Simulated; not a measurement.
# P2Pt2Y, PBE: a self-consistent calculation at fixed positions

Program: an electronic-structure code (development build), plane waves with its own PAW datasets. The cell is a known structure type with other elements put in, then strained and with its atoms displaced. It was generated, and needn't be a real material.

## Input

Lengths are in Å, energies in eV and positions fractional. Keys for the starting density, mixing and convergence are left out.

```yaml
crystal:
  lattice:
    - [0.005105, 4.164066, -0.083974]
    - [3.808992, 0.005105, -0.030745]
    - [1.944223, 2.186121, -4.757478]
  atoms:
    - { symbol: P, position: [0.356828, 0.388295, 0.228005] }
    - { symbol: P, position: [0.597359, 0.629396, 0.748668] }
    - { symbol: Pt, position: [0.673999, 0.228271, 0.49629] }
    - { symbol: Pt, position: [0.294213, 0.784679, 0.468] }
    - { symbol: "Y", position: [0.012495, 0.005501, 0.983252] }
kpoints:
  mp_grid: { grid: [5, 5, 4], shift: [0.0, 0.0, 0.5] }
magnetization:
  spin_polarized: false
scf:
  occupations: { method: fermi_dirac }
  lower_state_search: "off"
hamiltonian:
  pseudopotentials: { kind: paw }
  xc: pbe
basis:
  ecutwfc: 420
```

## Result

- Free energy: -30407.8064 eV per cell, -6081.5613 eV per atom (its zero depends on the PAW datasets)
- Energy extrapolated to zero smearing: -30407.7765 eV per cell
- Valence electrons: 57
- k-points at the start of the run: 50
- Spin: not polarised

Electrons near each atom are the smooth valence density's integral over a sphere (radii in Å: P 1.39, Pt 1.40, Y 1.40). The spheres may overlap, only waves up to 11 Å⁻¹ are summed, and the values aren't ionic charges.

| Atom | Electrons |
|---|---|
| P 1 | 5.66 |
| P 2 | 5.60 |
| Pt 3 | 17.82 |
| Pt 4 | 17.82 |
| Y 5 | 9.06 |

Long-wave Fourier components of the smooth valence density, as its integral over the cell times exp(-iG·r), in electrons:

| h k l | d, Å | Re | Im |
|---|---|---|---|
| 0 0 1 | 4.697 | -20.4 | -2.38 |
| 1 0 1 | 3.865 | 10.3 | 0.88 |
| 1 0 0 | 3.747 | -6.62 | -2.03 |
| 0 1 1 | 3.549 | 0.54 | 0.22 |
| 0 1 0 | 3.510 | 7.16 | -0.19 |
| 1 1 1 | 2.812 | -10.1 | -2.68 |
| 1 -1 0 | 2.807 | -12.0 | -2.42 |
| 1 0 2 | 2.554 | 2.20 | -0.18 |
| 1 1 2 | 2.457 | 19.8 | 4.98 |
| 1 0 -1 | 2.453 | 13.0 | -0.73 |
| 0 1 2 | 2.438 | 5.09 | 0.80 |
| 1 -1 1 | 2.427 | 20.7 | 4.56 |
| 0 1 -1 | 2.400 | 0.50 | 0.01 |
| 1 -1 -1 | 2.392 | 20.0 | -0.10 |

This state isn't known to be the ground state.
